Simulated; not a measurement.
# Sr2ZnS2, r2SCAN: a self-consistent calculation at fixed positions

Program: an electronic-structure code (development build), plane waves with its own PAW datasets. The cell is a known structure type with other elements put in, at an estimated volume. It was generated, and needn't be a real material.

## Input

Lengths are in Å, energies in eV and positions fractional. Keys for the starting density, mixing and convergence are left out.

```yaml
crystal:
  lattice:
    - [0.0, 4.198756, 0.0]
    - [4.198756, 0.0, 0.0]
    - [2.099378, 2.099378, -7.040929]
  atoms:
    - { symbol: Sr, position: [0.3409, 0.3409, 0.3182] }
    - { symbol: Sr, position: [0.6591, 0.6591, 0.6818] }
    - { symbol: Zn, position: [0.0, 0.0, 0.0] }
    - { symbol: S, position: [0.1449, 0.1449, 0.7102] }
    - { symbol: S, position: [0.8551, 0.8551, 0.2898] }
kpoints:
  mp_grid: { grid: [5, 5, 3], shift: [0.5, 0.5, 0.0] }
magnetization:
  spin_polarized: false
scf:
  occupations: { method: cold, width: 0.0126 }
  lower_state_search: "off"
hamiltonian:
  pseudopotentials: { kind: paw }
  xc: r2scan
basis:
  ecutwfc: 500
```

## Result

- Free energy: -12253.8899 eV per cell, -2450.7780 eV per atom (its zero depends on the PAW datasets)
- Energy extrapolated to zero smearing: -12253.8898 eV per cell
- Valence electrons: 44
- k-points at the start of the run: 24
- Spin: not polarised

Electrons near each atom are the smooth valence density's integral over a sphere (radii in Å: Sr 1.40, Zn 1.40, S 1.32). The spheres may overlap, only waves up to 11 Å⁻¹ are summed, and the values aren't ionic charges.

| Atom | Electrons |
|---|---|
| Sr 1 | 8.11 |
| Sr 2 | 8.11 |
| Zn 3 | 11.81 |
| S 4 | 5.63 |
| S 5 | 5.63 |

Long-wave Fourier components of the smooth valence density, as its integral over the cell times exp(-iG·r), in electrons:

| h k l | d, Å | Re | Im |
|---|---|---|---|
| 0 0 1 | 7.041 | 1.63 | 0.00 |
| 0 1 0 | 4.024 | 7.67 | 0.00 |
| 0 1 1 | 4.024 | 7.67 | 0.00 |
| 1 0 0 | 4.024 | 7.67 | 0.00 |
| 1 0 1 | 4.024 | 7.67 | 0.00 |
| 0 0 2 | 3.521 | -3.85 | 0.00 |
| 0 1 2 | 3.129 | 12.8 | 0.00 |
| 0 1 -1 | 3.129 | 12.9 | 0.00 |
| 1 0 2 | 3.129 | 12.8 | 0.00 |
| 1 0 -1 | 3.129 | 12.9 | 0.00 |
| 1 1 1 | 2.969 | 22.8 | 0.00 |
| 1 -1 0 | 2.969 | 22.8 | 0.00 |
| 1 1 0 | 2.736 | 3.34 | 0.00 |
| 1 1 2 | 2.736 | 3.34 | 0.00 |

This state isn't known to be the ground state.
